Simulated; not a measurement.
# Th2Se6Mn2, PBE: a self-consistent calculation at fixed positions

Program: an electronic-structure code (development build), plane waves with its own PAW datasets. The cell matches entry 1532577 of the Crystallography Open Database, at 1.038 times its volume per atom.

## Input

Lengths are in Å, energies in eV and positions fractional. Keys for the starting density, mixing and convergence are left out.

```yaml
crystal:
  lattice:
    - [4.080241, 0.0, 0.0]
    - [2.040121, -6.476614, 0.0]
    - [0.0, 0.0, -9.403163]
  atoms:
    - { symbol: Th, position: [0.74907, 0.50186, 0.75] }
    - { symbol: Th, position: [0.25093, 0.49814, 0.25] }
    - { symbol: Se, position: [0.08274, 0.83452, 0.75] }
    - { symbol: Se, position: [0.91726, 0.16548, 0.25] }
    - { symbol: Mn, position: [0.0, 0.0, 0.0] }
    - { symbol: Mn, position: [0.0, 0.0, 0.5] }
    - { symbol: Se, position: [0.35502, 0.28996, 0.94136] }
    - { symbol: Se, position: [0.64498, 0.71004, 0.44136] }
    - { symbol: Se, position: [0.64498, 0.71004, 0.05864] }
    - { symbol: Se, position: [0.35502, 0.28996, 0.55864] }
kpoints:
  mp_grid: { grid: [5, 3, 2], shift: [0.0, 0.5, 0.5] }
magnetization:
  spin_polarized: false
scf:
  occupations: { method: fermi_dirac }
  lower_state_search: "off"
hamiltonian:
  pseudopotentials: { kind: paw }
  xc: pbe
basis:
  ecutwfc: 420
```

## Result

- Free energy: -67087.2274 eV per cell, -6708.7227 eV per atom (its zero depends on the PAW datasets)
- Energy extrapolated to zero smearing: -67086.9755 eV per cell
- Valence electrons: 150
- k-points at the start of the run: 8
- Spin: not polarised

Electrons near each atom are the smooth valence density's integral over a sphere (radii in Å: Th 1.40, Se 1.40, Mn 1.40). The spheres may overlap, only waves up to 11 Å⁻¹ are summed, and the values aren't ionic charges.

| Atom | Electrons |
|---|---|
| Th 1 | 8.46 |
| Th 2 | 8.46 |
| Se 3 | 15.07 |
| Se 4 | 15.07 |
| Mn 5 | 14.03 |
| Mn 6 | 14.03 |
| Se 7 | 15.02 |
| Se 8 | 15.02 |
| Se 9 | 15.02 |
| Se 10 | 15.02 |

Long-wave Fourier components of the smooth valence density, as its integral over the cell times exp(-iG·r), in electrons:

| h k l | d, Å | Re | Im |
|---|---|---|---|
| 0 1 0 | 6.477 | 9.59 | 0.00 |
| 0 1 1 | 5.334 | -4.84 | 0.00 |
| 0 1 -1 | 5.334 | 4.84 | 0.00 |
| 0 0 2 | 4.702 | 23.9 | 0.00 |
| 1 0 0 | 3.892 | 14.5 | 0.00 |
| 1 1 0 | 3.892 | 14.5 | 0.00 |
| 0 1 2 | 3.805 | 12.8 | 0.00 |
| 0 1 -2 | 3.805 | 12.8 | 0.00 |
| 1 0 1 | 3.596 | 15.5 | 0.00 |
| 1 0 -1 | 3.596 | -15.5 | 0.00 |
| 1 1 1 | 3.596 | -15.5 | 0.00 |
| 1 1 -1 | 3.596 | 15.5 | 0.00 |
| 0 2 0 | 3.238 | -20.7 | 0.00 |
| 0 2 1 | 3.062 | -26.7 | 0.00 |

This state isn't known to be the ground state.
